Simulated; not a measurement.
# Ni2Se2Pt, r2SCAN +U: a self-consistent calculation at fixed positions

Program: an electronic-structure code (development build), plane waves with its own PAW datasets. The cell is a known structure type with other elements put in, then strained and with its atoms displaced. It was generated, and needn't be a real material.

## Input

Lengths are in Å, energies in eV and positions fractional. Keys for the starting density, mixing and convergence are left out.

```yaml
crystal:
  lattice:
    - [-0.002019, 3.769306, -0.00184]
    - [3.754524, -0.002019, -0.004496]
    - [1.883823, 1.886741, -6.344697]
  atoms:
    - { symbol: Ni, position: [0.783843, 0.239257, 0.516926] }
    - { symbol: Ni, position: [0.207875, 0.724075, 0.510953] }
    - { symbol: Se, position: [0.378399, 0.364078, 0.291603] }
    - { symbol: Se, position: [0.668288, 0.635086, 0.698319] }
    - { symbol: Pt, position: [0.020369, 0.008901, 0.985193] }
kpoints:
  mp_grid: { grid: [5, 5, 3], shift: [0.0, 0.5, 0.5] }
magnetization:
  spin_polarized: false
scf:
  occupations: { method: fermi_dirac }
  lower_state_search: "off"
hamiltonian:
  pseudopotentials: { kind: paw }
  xc: r2scan
  hubbard:
    projectors: all-electron-ortho-atomic
    sites: [{ species: Pt, l: d, u_eff: 3.52 }]
basis:
  ecutwfc: 500
```

## Result

- Free energy: -35180.1792 eV per cell, -7036.0358 eV per atom (its zero depends on the PAW datasets)
- Energy extrapolated to zero smearing: -35180.0951 eV per cell
- Valence electrons: 86
- k-points at the start of the run: 38
- Spin: not polarised

Electrons near each atom are the smooth valence density's integral over a sphere (radii in Å: Ni 1.38, Se 1.40, Pt 1.40). The spheres may overlap, only waves up to 11 Å⁻¹ are summed, and the values aren't ionic charges.

| Atom | Electrons |
|---|---|
| Ni 1 | 18.17 |
| Ni 2 | 18.26 |
| Se 3 | 15.14 |
| Se 4 | 15.60 |
| Pt 5 | 16.70 |

Eigenvalues of the Hubbard occupation matrices (for one spin):

- Pt 5 5d: 0.93 0.94 0.94 0.97 0.98

Long-wave Fourier components of the smooth valence density, as its integral over the cell times exp(-iG·r), in electrons:

| h k l | d, Å | Re | Im |
|---|---|---|---|
| 0 0 1 | 6.341 | -25.7 | 4.14 |
| 1 0 1 | 3.614 | -8.64 | 1.62 |
| 1 0 0 | 3.612 | 5.01 | 0.71 |
| 0 1 1 | 3.602 | 1.93 | 0.09 |
| 0 1 0 | 3.598 | -4.56 | -0.92 |
| 0 0 2 | 3.171 | 20.2 | -3.92 |
| 1 0 2 | 2.815 | 37.1 | -2.11 |
| 1 0 -1 | 2.812 | 23.3 | -6.36 |
| 0 1 2 | 2.811 | 27.9 | 2.79 |
| 0 1 -1 | 2.804 | 29.8 | -1.92 |
| 1 -1 0 | 2.662 | 4.38 | -1.44 |
| 1 1 1 | 2.659 | 5.04 | -4.43 |
| 1 -1 -1 | 2.455 | 26.3 | -0.30 |
| 1 1 2 | 2.454 | 24.7 | -0.13 |

This state isn't known to be the ground state.
